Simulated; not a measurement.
# CoS4Mo2, a composed functional +U: a self-consistent calculation at fixed positions

Program: an electronic-structure code (development build), plane waves with its own PAW datasets. The cell matches entry 2106827 of the Crystallography Open Database, at 0.983 times its volume per atom.

## Input

Lengths are in Å, energies in eV and positions fractional. Keys for the starting density, mixing and convergence are left out.

```yaml
crystal:
  lattice:
    - [6.5069833, 1.62885832, 0.0]
    - [6.5069833, -1.62885832, 0.0]
    - [2.83404448, 0.0, -5.13174373]
  atoms:
    - { symbol: Co, position: [0.0, 0.0, 0.0], spin: 3.0 }
    - { symbol: S, position: [0.3622, 0.3622, 0.2984] }
    - { symbol: S, position: [0.6378, 0.6378, 0.7016] }
    - { symbol: S, position: [0.1045, 0.1045, 0.2321] }
    - { symbol: S, position: [0.8955, 0.8955, 0.7679] }
    - { symbol: Mo, position: [0.2569, 0.2569, 0.7957], spin: 2.0 }
    - { symbol: Mo, position: [0.7431, 0.7431, 0.2043], spin: 2.0 }
kpoints:
  mp_grid: { grid: [6, 6, 4], shift: [0.0, 0.0, 0.0] }
magnetization:
  spin_polarized: true
scf:
  occupations: { method: gaussian, width: 0.0656 }
hamiltonian:
  pseudopotentials: { kind: paw }
  xc: { exchange: r2scan, correlation: pbe }
  hubbard:
    projectors: all-electron-ortho-atomic
    sites:
      - { species: Co, l: d, u_eff: 6.26 }
      - { species: Mo, l: d, u_eff: 2.94 }
basis:
  ecutwfc: 500
```

## Result

- Free energy: -18686.1999 eV per cell, -2669.4571 eV per atom (its zero depends on the PAW datasets)
- Energy extrapolated to zero smearing: -18686.1999 eV per cell
- Valence electrons: 69
- k-points at the start of the run: 76 (the crystal's symmetry wasn't imposed)
- Spin: collinear
- Total spin moment of the cell: about 3.0 μB

Electrons near each atom are the smooth valence density's integral over a sphere (radii in Å: Co 1.39, S 1.32, Mo 1.40). The spheres may overlap, only waves up to 11 Å⁻¹ are summed, and the values aren't ionic charges. The spin moments are the program's own, from other spheres that don't overlap.

| Atom | Electrons | Spin moment, μB |
|---|---|---|
| Co 1 | 16.47 | 2.63 |
| S 2 | 5.67 | 0.02 |
| S 3 | 5.67 | 0.07 |
| S 4 | 5.74 | 0.02 |
| S 5 | 5.74 | 0.02 |
| Mo 6 | 12.91 | 1.57 |
| Mo 7 | 12.91 | -1.48 |

Long-wave Fourier components of the smooth valence density, as its integral over the cell times exp(-iG·r), in electrons:

| h k l | d, Å | Re | Im |
|---|---|---|---|
| 1 1 0 | 5.696 | -6.86 | 0.00 |
| 1 1 1 | 5.291 | 7.33 | 0.00 |
| 0 0 1 | 5.132 | 19.6 | 0.00 |
| 2 2 1 | 3.243 | 16.7 | 0.00 |
| 1 1 -1 | 3.133 | 9.92 | 0.00 |
| 1 0 0 | 3.132 | 12.8 | 0.00 |
| 0 1 0 | 3.132 | 12.8 | 0.00 |
| 1 1 2 | 2.929 | 19.5 | 0.00 |
| 2 2 0 | 2.848 | 17.6 | 0.00 |
| 1 0 1 | 2.847 | 20.8 | 0.00 |
| 0 1 1 | 2.847 | 20.8 | 0.00 |
| 2 2 2 | 2.646 | 8.96 | 0.00 |
| 0 0 2 | 2.566 | -6.27 | 0.01 |
| 2 1 1 | 2.566 | -6.92 | 0.01 |

This state isn't known to be the ground state.
